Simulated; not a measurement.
# Fe2O4Tl2, PBE +U: a self-consistent calculation at fixed positions

Program: an electronic-structure code (development build), plane waves with its own PAW datasets. The cell is strained, with displaced atoms. It was generated, and needn't be a real material.

## Input

Lengths are in Å, energies in eV and positions fractional. Keys for the starting density, mixing and convergence are left out.

```yaml
crystal:
  lattice:
    - [5.629823, 0.019615, -0.046]
    - [-2.797924, 4.768738, 0.051147]
    - [-0.051706, -3.157161, 4.806731]
  atoms:
    - { symbol: Fe, position: [0.369345, 0.757914, 0.129468] }
    - { symbol: Fe, position: [0.601661, 0.244244, 0.857065] }
    - { symbol: O, position: [0.502728, 0.009739, 0.535579] }
    - { symbol: O, position: [0.486528, 0.973452, 0.984218] }
    - { symbol: O, position: [0.974015, 0.443047, 0.974028] }
    - { symbol: O, position: [0.488147, 0.488565, 0.969257] }
    - { symbol: Tl, position: [0.082793, 0.240372, 0.369268] }
    - { symbol: Tl, position: [0.865984, 0.757254, 0.625832] }
kpoints:
  mp_grid: { grid: [4, 5, 4], shift: [0.0, 0.5, 0.0] }
magnetization:
  spin_polarized: true
scf:
  occupations: { method: fermi_dirac, width: 0.0462 }
hamiltonian:
  pseudopotentials: { kind: paw }
  xc: pbe
  hubbard:
    projectors: all-electron-ortho-atomic
    sites: [{ species: Fe, l: d, u: 5.33, j: 0.63 }]
basis:
  ecutwfc: 420
```

## Result

- Free energy: -34109.6006 eV per cell, -4263.7001 eV per atom (its zero depends on the PAW datasets)
- Energy extrapolated to zero smearing: -34109.6006 eV per cell
- Valence electrons: 82
- k-points at the start of the run: 42
- Spin: collinear
- Total spin moment of the cell: about 0.0 μB

Electrons near each atom are the smooth valence density's integral over a sphere (radii in Å: Fe 1.40, O 0.95, Tl 1.40). The spheres may overlap, only waves up to 11 Å⁻¹ are summed, and the values aren't ionic charges. The spin moments are the program's own, from other spheres that don't overlap.

| Atom | Electrons | Spin moment, μB |
|---|---|---|
| Fe 1 | 17.08 | -3.20 |
| Fe 2 | 18.60 | 2.99 |
| O 3 | 5.90 | 0.04 |
| O 4 | 5.85 | -0.07 |
| O 5 | 5.76 | -0.01 |
| O 6 | 5.84 | 0.01 |
| Tl 7 | 11.11 | 0.04 |
| Tl 8 | 11.10 | 0.00 |

Long-wave Fourier components of the smooth valence density, as its integral over the cell times exp(-iG·r), in electrons:

| h k l | d, Å | Re | Im |
|---|---|---|---|
| 0 0 1 | 4.825 | 15.2 | 4.26 |
| 1 -1 0 | 4.614 | -16.7 | 1.41 |
| 1 0 0 | 4.600 | -16.1 | 0.67 |
| 0 1 -1 | 4.521 | -17.0 | -0.05 |
| 1 0 -1 | 4.053 | -1.19 | 1.57 |
| 0 1 0 | 4.010 | 2.26 | -1.67 |
| 1 -1 1 | 3.983 | 3.12 | 0.67 |
| 1 -1 -1 | 2.926 | -35.2 | -0.36 |
| 1 0 1 | 2.892 | -34.7 | -6.82 |
| 0 1 -2 | 2.868 | -34.9 | 5.05 |
| 2 -1 0 | 2.815 | 33.3 | 7.91 |
| 1 1 -1 | 2.781 | 34.1 | 1.05 |
| 1 -2 1 | 2.764 | 33.2 | 3.13 |
| 1 0 -2 | 2.497 | 0.68 | -1.48 |

This state isn't known to be the ground state.
